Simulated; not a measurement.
# Si2YRh3, PBEsol: a self-consistent calculation at fixed positions

Program: an electronic-structure code (development build), plane waves with its own PAW datasets. The cell is a slab in vacuum. It was generated, and needn't be a real material.

## Input

Lengths are in Å, energies in eV and positions fractional. Keys for the starting density, mixing and convergence are left out.

```yaml
crystal:
  lattice:
    - [5.861346, 0.0, 0.0]
    - [-2.910493, 4.955724, 0.0]
    - [0.0, 0.0, 11.055347]
  atoms:
    - { symbol: Si, position: [0.332767, 0.659336, 0.215453] }
    - { symbol: Si, position: [0.673183, 0.33313, 0.221449] }
    - { symbol: "Y", position: [0.989364, 0.998041, 0.214498] }
    - { symbol: Rh, position: [0.495079, 0.012036, 0.069297] }
    - { symbol: Rh, position: [0.999599, 0.497939, 0.074393] }
    - { symbol: Rh, position: [0.482784, 0.495635, 0.066942] }
kpoints:
  mp_grid: { grid: [4, 4, 1], shift: [0.5, 0.0, 0.0] }
magnetization:
  spin_polarized: false
scf:
  occupations: { method: fermi_dirac }
  lower_state_search: "off"
hamiltonian:
  pseudopotentials: { kind: paw }
  xc: pbesol
basis:
  ecutwfc: 420
```

## Result

- Free energy: -24051.9197 eV per cell, -4008.6533 eV per atom (its zero depends on the PAW datasets)
- Energy extrapolated to zero smearing: -24051.8473 eV per cell
- Valence electrons: 70
- k-points at the start of the run: 8
- Spin: not polarised

Electrons near each atom are the smooth valence density's integral over a sphere (radii in Å: Si 1.40, Y 1.40, Rh 1.40). The spheres may overlap, only waves up to 11 Å⁻¹ are summed, and the values aren't ionic charges.

| Atom | Electrons |
|---|---|
| Si 1 | 3.58 |
| Si 2 | 3.46 |
| Y 3 | 8.64 |
| Rh 4 | 16.22 |
| Rh 5 | 16.27 |
| Rh 6 | 16.20 |

Long-wave Fourier components of the smooth valence density, as its integral over the cell times exp(-iG·r), in electrons:

| h k l | d, Å | Re | Im |
|---|---|---|---|
| 0 0 1 | 11.055 | 48.2 | -38.0 |
| 0 0 2 | 5.528 | 15.4 | -40.1 |
| 1 0 0 | 5.054 | -8.86 | -1.36 |
| 1 -1 0 | 5.036 | -8.99 | 0.36 |
| 0 1 0 | 4.956 | -9.11 | -1.61 |
| 1 0 1 | 4.597 | -11.5 | -1.40 |
| 1 0 -1 | 4.597 | -11.1 | -1.94 |
| 1 -1 1 | 4.583 | -10.4 | 1.55 |
| 1 -1 -1 | 4.583 | -11.2 | -1.52 |
| 0 1 1 | 4.522 | -11.6 | -0.07 |
| 0 1 -1 | 4.522 | -10.3 | -2.64 |
| 1 0 2 | 3.730 | -14.3 | 4.96 |
| 1 0 -2 | 3.730 | -11.8 | -8.11 |
| 1 -1 2 | 3.723 | -11.0 | 7.58 |

This state isn't known to be the ground state.
